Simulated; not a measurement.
# Pd4Ge4Pb2, a composed functional: a self-consistent calculation at fixed positions

Program: an electronic-structure code (development build), plane waves with its own PAW datasets. The cell is a known structure type with other elements put in, at an estimated volume. It was generated, and needn't be a real material.

## Input

Lengths are in Å, energies in eV and positions fractional. Keys for the starting density, mixing and convergence are left out.

```yaml
crystal:
  lattice:
    - [7.225145, 0.0, 0.0]
    - [0.0, 7.225145, 0.0]
    - [0.0, 0.0, 3.477478]
  atoms:
    - { symbol: Pd, position: [0.3745, 0.8745, 0.0] }
    - { symbol: Pd, position: [0.1255, 0.3745, 0.0] }
    - { symbol: Pd, position: [0.6255, 0.1255, 0.0] }
    - { symbol: Pd, position: [0.8745, 0.6255, 0.0] }
    - { symbol: Ge, position: [0.176, 0.676, 0.5] }
    - { symbol: Ge, position: [0.324, 0.176, 0.5] }
    - { symbol: Ge, position: [0.824, 0.324, 0.5] }
    - { symbol: Ge, position: [0.676, 0.824, 0.5] }
    - { symbol: Pb, position: [0.0, 0.0, 0.0] }
    - { symbol: Pb, position: [0.5, 0.5, 0.0] }
kpoints:
  mp_grid: { grid: [3, 3, 5], shift: [0.0, 0.0, 0.0] }
magnetization:
  spin_polarized: false
scf:
  occupations: { method: fermi_dirac }
  lower_state_search: "off"
hamiltonian:
  pseudopotentials: { kind: paw }
  xc: { exchange: r2scan, correlation: pbesol }
basis:
  ecutwfc: 500
```

## Result

- Free energy: -69079.4075 eV per cell, -6907.9407 eV per atom (its zero depends on the PAW datasets)
- Energy extrapolated to zero smearing: -69079.3395 eV per cell
- Valence electrons: 156
- k-points at the start of the run: 9
- Spin: not polarised

Electrons near each atom are the smooth valence density's integral over a sphere (radii in Å: Pd 1.40, Ge 1.40, Pb 1.40). The spheres may overlap, only waves up to 11 Å⁻¹ are summed, and the values aren't ionic charges.

| Atom | Electrons |
|---|---|
| Pd 1 | 17.45 |
| Pd 2 | 17.45 |
| Pd 3 | 17.45 |
| Pd 4 | 17.45 |
| Ge 5 | 12.79 |
| Ge 6 | 12.79 |
| Ge 7 | 12.79 |
| Ge 8 | 12.79 |
| Pb 9 | 12.15 |
| Pb 10 | 12.15 |

Long-wave Fourier components of the smooth valence density, as its integral over the cell times exp(-iG·r), in electrons:

| h k l | d, Å | Re | Im |
|---|---|---|---|
| 1 1 0 | 5.109 | -18.4 | 0.00 |
| 1 -1 0 | 5.109 | -18.4 | 0.00 |
| 0 2 0 | 3.613 | -8.05 | 0.00 |
| 2 0 0 | 3.613 | -8.05 | 0.00 |
| 0 0 1 | 3.478 | 27.4 | 0.00 |
| 1 2 0 | 3.231 | 6.34 | 0.00 |
| 1 -2 0 | 3.231 | -6.34 | 0.00 |
| 2 1 0 | 3.231 | -6.34 | 0.00 |
| 2 -1 0 | 3.231 | 6.34 | 0.00 |
| 1 1 1 | 2.875 | -0.53 | 0.00 |
| 1 1 -1 | 2.875 | -0.53 | 0.00 |
| 1 -1 1 | 2.875 | -0.53 | 0.00 |
| 1 -1 -1 | 2.875 | -0.53 | 0.00 |
| 2 2 0 | 2.554 | 24.9 | 0.00 |

This state isn't known to be the ground state.
